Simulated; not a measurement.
# O2S2Ca2Cu2, r2SCAN +U: a self-consistent calculation at fixed positions

Program: an electronic-structure code (development build), plane waves with its own PAW datasets. The cell is a known structure type with other elements put in, then strained and with its atoms displaced. It was generated, and needn't be a real material.

## Input

Lengths are in Å, energies in eV and positions fractional. Keys for the starting density, mixing and convergence are left out.

```yaml
crystal:
  lattice:
    - [3.934502, 0.008508, -0.00899]
    - [0.008508, 3.831927, 0.000822]
    - [-0.019161, 0.001752, 8.229516]
  atoms:
    - { symbol: O, position: [0.271096, 0.758222, 0.005329] }
    - { symbol: O, position: [0.743682, 0.253017, 0.996584] }
    - { symbol: S, position: [0.233331, 0.250611, 0.670033] }
    - { symbol: S, position: [0.742084, 0.767958, 0.335852] }
    - { symbol: Ca, position: [0.253882, 0.231495, 0.154648] }
    - { symbol: Ca, position: [0.748901, 0.751696, 0.857236] }
    - { symbol: Cu, position: [0.24703, 0.751614, 0.489787] }
    - { symbol: Cu, position: [0.747922, 0.253701, 0.507244] }
kpoints:
  mp_grid: { grid: [5, 5, 3], shift: [0.0, 0.0, 0.5] }
magnetization:
  spin_polarized: true
scf:
  occupations: { method: fermi_dirac }
hamiltonian:
  pseudopotentials: { kind: paw }
  xc: r2scan
  hubbard:
    projectors: all-electron-ortho-atomic
    sites: [{ species: Cu, l: d, u_eff: 6.24 }]
basis:
  ecutwfc: 500
```

## Result

- Free energy: -19859.6346 eV per cell, -2482.4543 eV per atom (its zero depends on the PAW datasets)
- Energy extrapolated to zero smearing: -19859.5686 eV per cell
- Valence electrons: 82
- k-points at the start of the run: 38
- Spin: collinear
- Total spin moment of the cell: about 1.4 μB

Electrons near each atom are the smooth valence density's integral over a sphere (radii in Å: O 0.95, S 1.32, Ca 1.40, Cu 1.40). The spheres may overlap, only waves up to 11 Å⁻¹ are summed, and the values aren't ionic charges. The spin moments are the program's own, from other spheres that don't overlap.

| Atom | Electrons | Spin moment, μB |
|---|---|---|
| O 1 | 5.56 | 0.59 |
| O 2 | 5.56 | 0.60 |
| S 3 | 5.38 | 0.06 |
| S 4 | 5.43 | 0.05 |
| Ca 5 | 8.55 | 0.00 |
| Ca 6 | 8.61 | 0.00 |
| Cu 7 | 18.73 | 0.02 |
| Cu 8 | 18.73 | 0.02 |

Long-wave Fourier components of the smooth valence density, as its integral over the cell times exp(-iG·r), in electrons:

| h k l | d, Å | Re | Im |
|---|---|---|---|
| 0 0 1 | 8.229 | -19.3 | -0.70 |
| 0 0 2 | 4.115 | 35.0 | 0.94 |
| 1 0 0 | 3.934 | -0.81 | 0.08 |
| 0 1 0 | 3.832 | 1.22 | 0.04 |
| 1 0 -1 | 3.556 | 5.27 | -0.24 |
| 1 0 1 | 3.543 | -7.56 | 0.85 |
| 0 1 1 | 3.474 | -1.79 | -0.60 |
| 0 1 -1 | 3.473 | 3.06 | 1.25 |
| 1 0 -2 | 2.850 | 11.1 | 1.17 |
| 1 0 2 | 2.837 | -12.4 | 0.86 |
| 0 1 2 | 2.805 | -17.1 | 0.58 |
| 0 1 -2 | 2.804 | 16.3 | 1.09 |
| 1 1 0 | 2.751 | 21.7 | -1.26 |
| 0 0 3 | 2.743 | -24.7 | -0.07 |

This state isn't known to be the ground state.
